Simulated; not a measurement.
# O6NiMoSr2, r2SCAN: a self-consistent calculation at fixed positions

Program: an electronic-structure code (development build), plane waves with its own PAW datasets. The cell is a slab in vacuum. It was generated, and needn't be a real material.

## Input

Lengths are in Å, energies in eV and positions fractional. Keys for the starting density, mixing and convergence are left out.

```yaml
crystal:
  lattice:
    - [7.84652, 0.0, 0.0]
    - [-0.017336, 5.582121, 0.0]
    - [0.0, 0.0, 11.863653]
  atoms:
    - { symbol: O, position: [0.871529, 0.8907, 0.178353] }
    - { symbol: O, position: [0.369296, 0.874021, 0.183317] }
    - { symbol: Ni, position: [0.366854, 0.139311, 0.064122] }
    - { symbol: Mo, position: [0.865967, 0.136478, 0.061027] }
    - { symbol: Sr, position: [0.114895, 0.634604, 0.063948] }
    - { symbol: Sr, position: [0.622274, 0.634875, 0.066] }
    - { symbol: O, position: [0.88791, 0.368643, 0.176443] }
    - { symbol: O, position: [0.619769, 0.157266, 0.077165] }
    - { symbol: O, position: [0.343318, 0.376421, 0.180723] }
    - { symbol: O, position: [0.109428, 0.105172, 0.050699] }
kpoints:
  mp_grid: { grid: [3, 3, 1], shift: [0.5, 0.5, 0.0] }
magnetization:
  spin_polarized: false
scf:
  occupations: { method: fermi_dirac, width: 0.0892 }
  lower_state_search: "off"
hamiltonian:
  pseudopotentials: { kind: paw }
  xc: r2scan
basis:
  ecutwfc: 500
```

## Result

- Free energy: -21328.9385 eV per cell, -2132.8939 eV per atom (its zero depends on the PAW datasets)
- Energy extrapolated to zero smearing: -21328.8263 eV per cell
- Valence electrons: 88
- k-points at the start of the run: 5
- Spin: not polarised

Electrons near each atom are the smooth valence density's integral over a sphere (radii in Å: O 0.95, Ni 1.38, Mo 1.40, Sr 1.40). The spheres may overlap, only waves up to 11 Å⁻¹ are summed, and the values aren't ionic charges.

| Atom | Electrons |
|---|---|
| O 1 | 5.52 |
| O 2 | 5.38 |
| Ni 3 | 17.64 |
| Mo 4 | 13.13 |
| Sr 5 | 7.98 |
| Sr 6 | 7.95 |
| O 7 | 5.55 |
| O 8 | 5.64 |
| O 9 | 5.40 |
| O 10 | 5.65 |

Long-wave Fourier components of the smooth valence density, as its integral over the cell times exp(-iG·r), in electrons:

| h k l | d, Å | Re | Im |
|---|---|---|---|
| 0 0 1 | 11.864 | 66.2 | -45.8 |
| 1 0 0 | 7.846 | -1.41 | -4.09 |
| 1 0 1 | 6.545 | -3.39 | -2.23 |
| 1 0 -1 | 6.545 | 0.52 | -4.29 |
| 0 0 2 | 5.932 | 23.3 | -56.8 |
| 0 1 0 | 5.582 | 16.1 | -18.7 |
| 0 1 1 | 5.051 | 7.25 | -23.0 |
| 0 1 -1 | 5.051 | 21.5 | -10.7 |
| 1 0 2 | 4.732 | -3.63 | 0.29 |
| 1 0 -2 | 4.732 | 1.07 | -4.34 |
| 1 -1 0 | 4.555 | 0.92 | -4.72 |
| 1 1 0 | 4.542 | -4.12 | 0.44 |
| 1 -1 1 | 4.253 | 0.25 | -5.01 |
| 1 -1 -1 | 4.253 | 2.20 | -5.82 |

This state isn't known to be the ground state.
